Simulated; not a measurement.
# Li3Sn3In3NaCl2, PBE: a self-consistent calculation at fixed positions

Program: an electronic-structure code (development build), plane waves with its own PAW datasets. The cell is a stack of two films. It was generated, and needn't be a real material.

## Input

Lengths are in Å, energies in eV and positions fractional. Keys for the starting density, mixing and convergence are left out.

```yaml
crystal:
  lattice:
    - [4.326552, 0.086191, -0.011244]
    - [-2.237918, -3.763391, 0.172959]
    - [-0.052408, -0.900594, 20.118088]
  atoms:
    - { symbol: Li, position: [0.434199, 0.241727, 0.181967] }
    - { symbol: Li, position: [0.74073, 0.890234, 0.410682] }
    - { symbol: Li, position: [0.080064, 0.574301, 0.656923] }
    - { symbol: Sn, position: [0.789761, 0.930201, 0.057584] }
    - { symbol: Sn, position: [0.067086, 0.533362, 0.305015] }
    - { symbol: Sn, position: [0.440302, 0.231286, 0.534184] }
    - { symbol: In, position: [0.092048, 0.526849, 0.120073] }
    - { symbol: In, position: [0.41736, 0.225084, 0.361865] }
    - { symbol: In, position: [0.814233, 0.919017, 0.590577] }
    - { symbol: Na, position: [0.033911, 0.038149, 0.940647] }
    - { symbol: Cl, position: [0.750934, 0.369879, 0.876766] }
    - { symbol: Cl, position: [0.977188, 0.008546, 0.769162] }
kpoints:
  mp_grid: { grid: [5, 5, 1], shift: [0.0, 0.0, 0.0] }
magnetization:
  spin_polarized: false
scf:
  occupations: { method: fermi_dirac }
  lower_state_search: "off"
hamiltonian:
  pseudopotentials: { kind: paw }
  xc: pbe
basis:
  ecutwfc: 420
```

## Result

- Free energy: -39126.5754 eV per cell, -3260.5479 eV per atom (its zero depends on the PAW datasets)
- Energy extrapolated to zero smearing: -39126.4763 eV per cell
- Valence electrons: 113
- k-points at the start of the run: 13
- Spin: not polarised

Electrons near each atom are the smooth valence density's integral over a sphere (radii in Å: Li 1.40, Sn 1.40, In 1.40, Na 1.40, Cl 1.28). The spheres may overlap, only waves up to 11 Å⁻¹ are summed, and the values aren't ionic charges.

| Atom | Electrons |
|---|---|
| Li 1 | 2.54 |
| Li 2 | 2.66 |
| Li 3 | 2.42 |
| Sn 4 | 12.32 |
| Sn 5 | 12.33 |
| Sn 6 | 12.33 |
| In 7 | 11.60 |
| In 8 | 11.68 |
| In 9 | 11.64 |
| Na 10 | 8.38 |
| Cl 11 | 6.12 |
| Cl 12 | 6.00 |

Long-wave Fourier components of the smooth valence density, as its integral over the cell times exp(-iG·r), in electrons:

| h k l | d, Å | Re | Im |
|---|---|---|---|
| 0 0 1 | 20.057 | -3.77 | -13.3 |
| 0 0 2 | 10.029 | 13.8 | -4.98 |
| 0 0 3 | 6.686 | 7.89 | 4.12 |
| 0 0 4 | 5.014 | -19.6 | -32.1 |
| 0 0 5 | 4.011 | -12.1 | 24.1 |
| 1 -1 0 | 3.801 | 9.41 | -1.41 |
| 1 -1 -1 | 3.768 | -2.26 | -1.32 |
| 0 1 0 | 3.707 | 9.03 | -11.5 |
| 0 1 1 | 3.705 | -0.47 | 26.6 |
| 1 -1 1 | 3.702 | -2.23 | 30.3 |
| 1 0 0 | 3.672 | 16.5 | 4.63 |
| 1 0 1 | 3.639 | 8.00 | 7.98 |
| 1 -1 -2 | 3.612 | 1.41 | 1.71 |
| 0 1 -1 | 3.588 | 2.30 | -8.22 |

This state isn't known to be the ground state.
